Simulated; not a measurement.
# Y4F4S4, PBEsol: a self-consistent calculation at fixed positions

Program: an electronic-structure code (development build), plane waves with its own PAW datasets. The cell is disordered. It was generated, and needn't be a real material.

## Input

Lengths are in Å, energies in eV and positions fractional. Keys for the starting density, mixing and convergence are left out.

```yaml
crystal:
  lattice:
    - [6.348353, 0.474517, -0.613342]
    - [0.212346, 6.459959, 1.120725]
    - [-0.032317, -0.087796, 6.12146]
  atoms:
    - { symbol: "Y", position: [0.389794, 0.02348, 0.353996] }
    - { symbol: "Y", position: [0.762833, 0.550995, 0.652248] }
    - { symbol: F, position: [0.428776, 0.622038, 0.872] }
    - { symbol: F, position: [0.907688, 0.022943, 0.267086] }
    - { symbol: "Y", position: [0.664652, 0.041246, 0.878844] }
    - { symbol: "Y", position: [0.09755, 0.670822, 0.102773] }
    - { symbol: F, position: [0.436186, 0.428974, 0.327315] }
    - { symbol: F, position: [0.260948, 0.853575, 0.737986] }
    - { symbol: S, position: [0.270666, 0.306354, 0.917846] }
    - { symbol: S, position: [0.219893, 0.58148, 0.594405] }
    - { symbol: S, position: [0.0548, 0.134393, 0.666769] }
    - { symbol: S, position: [0.639087, 0.628192, 0.160287] }
kpoints:
  mp_grid: { grid: [3, 3, 3], shift: [0.5, 0.0, 0.0] }
magnetization:
  spin_polarized: false
scf:
  occupations: { method: fermi_dirac, width: 0.1059 }
  lower_state_search: "off"
hamiltonian:
  pseudopotentials: { kind: paw }
  xc: pbesol
basis:
  ecutwfc: 420
```

## Result

- Free energy: -21922.0847 eV per cell, -1826.8404 eV per atom (its zero depends on the PAW datasets)
- Energy extrapolated to zero smearing: -21921.9326 eV per cell
- Valence electrons: 96
- k-points at the start of the run: 14
- Spin: not polarised

Electrons near each atom are the smooth valence density's integral over a sphere (radii in Å: Y 1.40, F 0.96, S 1.32). The spheres may overlap, only waves up to 11 Å⁻¹ are summed, and the values aren't ionic charges.

| Atom | Electrons |
|---|---|
| Y 1 | 8.66 |
| Y 2 | 8.67 |
| F 3 | 6.72 |
| F 4 | 6.58 |
| Y 5 | 8.73 |
| Y 6 | 8.66 |
| F 7 | 6.64 |
| F 8 | 6.70 |
| S 9 | 5.21 |
| S 10 | 5.22 |
| S 11 | 5.10 |
| S 12 | 5.20 |

Long-wave Fourier components of the smooth valence density, as its integral over the cell times exp(-iG·r), in electrons:

| h k l | d, Å | Re | Im |
|---|---|---|---|
| 0 1 0 | 6.442 | -1.68 | 10.8 |
| 1 0 0 | 6.326 | -8.44 | -10.3 |
| 0 0 1 | 6.005 | 3.45 | 5.01 |
| 0 1 1 | 4.812 | -3.28 | 2.22 |
| 1 1 0 | 4.775 | 8.61 | 3.16 |
| 1 0 -1 | 4.637 | -2.03 | 1.42 |
| 1 -1 0 | 4.290 | 2.23 | 1.50 |
| 1 0 1 | 4.119 | 0.03 | 0.94 |
| 0 1 -1 | 4.066 | 2.75 | 7.81 |
| 1 -1 -1 | 3.857 | 2.03 | 17.1 |
| 1 1 1 | 3.803 | 11.3 | 10.8 |
| 1 1 -1 | 3.676 | -9.86 | 9.00 |
| 0 2 0 | 3.221 | 18.0 | -16.2 |
| 1 -1 1 | 3.212 | -5.51 | -0.28 |

This state isn't known to be the ground state.
